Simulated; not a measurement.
# Al2N6Ti8, PBE +U: a self-consistent calculation at fixed positions

Program: an electronic-structure code (development build), plane waves with its own PAW datasets. The cell is strained, with displaced atoms. It was generated, and needn't be a real material.

## Input

Lengths are in Å, energies in eV and positions fractional. Keys for the starting density, mixing and convergence are left out.

```yaml
crystal:
  lattice:
    - [1.47194, 2.561677, 0.046563]
    - [-1.498973, 2.577284, 0.015869]
    - [0.240095, 0.281948, 23.350228]
  atoms:
    - { symbol: Al, position: [0.316476, 0.341818, 0.246711] }
    - { symbol: Al, position: [0.67229, 0.691952, 0.75103] }
    - { symbol: "N", position: [0.988302, 0.999585, 0.997589] }
    - { symbol: "N", position: [0.995878, 0.021939, 0.496548] }
    - { symbol: Ti, position: [0.976245, 0.980398, 0.155694], spin: 1.0 }
    - { symbol: Ti, position: [0.023898, 0.970635, 0.651128], spin: 1.0 }
    - { symbol: Ti, position: [0.00488, 0.008484, 0.343316], spin: 1.0 }
    - { symbol: Ti, position: [0.05526, 0.94623, 0.845454], spin: 1.0 }
    - { symbol: Ti, position: [0.360315, 0.315708, 0.05007], spin: 1.0 }
    - { symbol: Ti, position: [0.651787, 0.669888, 0.556912], spin: 1.0 }
    - { symbol: Ti, position: [0.379209, 0.337847, 0.446371], spin: 1.0 }
    - { symbol: Ti, position: [0.65834, 0.679857, 0.947972], spin: 1.0 }
    - { symbol: "N", position: [0.666818, 0.638174, 0.107194] }
    - { symbol: "N", position: [0.378216, 0.277459, 0.601854] }
    - { symbol: "N", position: [0.637001, 0.701202, 0.394967] }
    - { symbol: "N", position: [0.315525, 0.328256, 0.898402] }
kpoints:
  mp_grid: { grid: [7, 7, 1], shift: [0.0, 0.0, 0.5] }
magnetization:
  spin_polarized: true
scf:
  occupations: { method: fermi_dirac, width: 0.0963 }
  lower_state_search: "off"
hamiltonian:
  pseudopotentials: { kind: paw }
  xc: pbe
  hubbard:
    projectors: all-electron-ortho-atomic
    sites: [{ species: Ti, l: d, u_eff: 1.85 }]
basis:
  ecutwfc: 420
```

## Result

- Free energy: -23383.5271 eV per cell, -1461.4704 eV per atom (its zero depends on the PAW datasets)
- Energy extrapolated to zero smearing: -23383.4509 eV per cell
- Valence electrons: 132
- k-points at the start of the run: 25
- Spin: collinear, with every site's spin moment under 0.01 μB

Electrons near each atom are the smooth valence density's integral over a sphere (radii in Å: Al 1.40, N 1.02, Ti 1.40). The spheres may overlap, only waves up to 11 Å⁻¹ are summed, and the values aren't ionic charges.

| Atom | Electrons |
|---|---|
| Al 1 | 2.27 |
| Al 2 | 2.19 |
| N 3 | 5.14 |
| N 4 | 5.04 |
| Ti 5 | 11.46 |
| Ti 6 | 11.46 |
| Ti 7 | 11.33 |
| Ti 8 | 11.33 |
| Ti 9 | 11.61 |
| Ti 10 | 11.87 |
| Ti 11 | 11.82 |
| Ti 12 | 11.91 |
| N 13 | 5.06 |
| N 14 | 5.22 |
| N 15 | 5.10 |
| N 16 | 5.11 |

Long-wave Fourier components of the smooth valence density, as its integral over the cell times exp(-iG·r), in electrons:

| h k l | d, Å | Re | Im |
|---|---|---|---|
| 0 0 1 | 23.341 | 0.10 | -0.16 |
| 0 0 2 | 11.671 | 28.8 | -0.11 |
| 0 0 3 | 7.780 | 0.98 | 2.13 |
| 0 0 4 | 5.835 | -23.3 | 0.15 |
| 0 0 5 | 4.668 | 3.51 | 0.58 |
| 0 0 6 | 3.890 | 11.0 | 2.62 |
| 0 0 7 | 3.334 | 1.92 | -3.31 |
| 0 0 8 | 2.918 | -8.84 | 1.53 |
| 0 0 9 | 2.594 | -0.13 | -1.61 |
| 0 1 0 | 2.584 | 14.3 | 3.00 |
| 0 1 -1 | 2.570 | 3.00 | 1.04 |
| 1 1 0 | 2.569 | 14.5 | 1.50 |
| 0 1 1 | 2.566 | -4.41 | 1.21 |
| 1 1 1 | 2.560 | 0.69 | -0.07 |

This state isn't known to be the ground state.
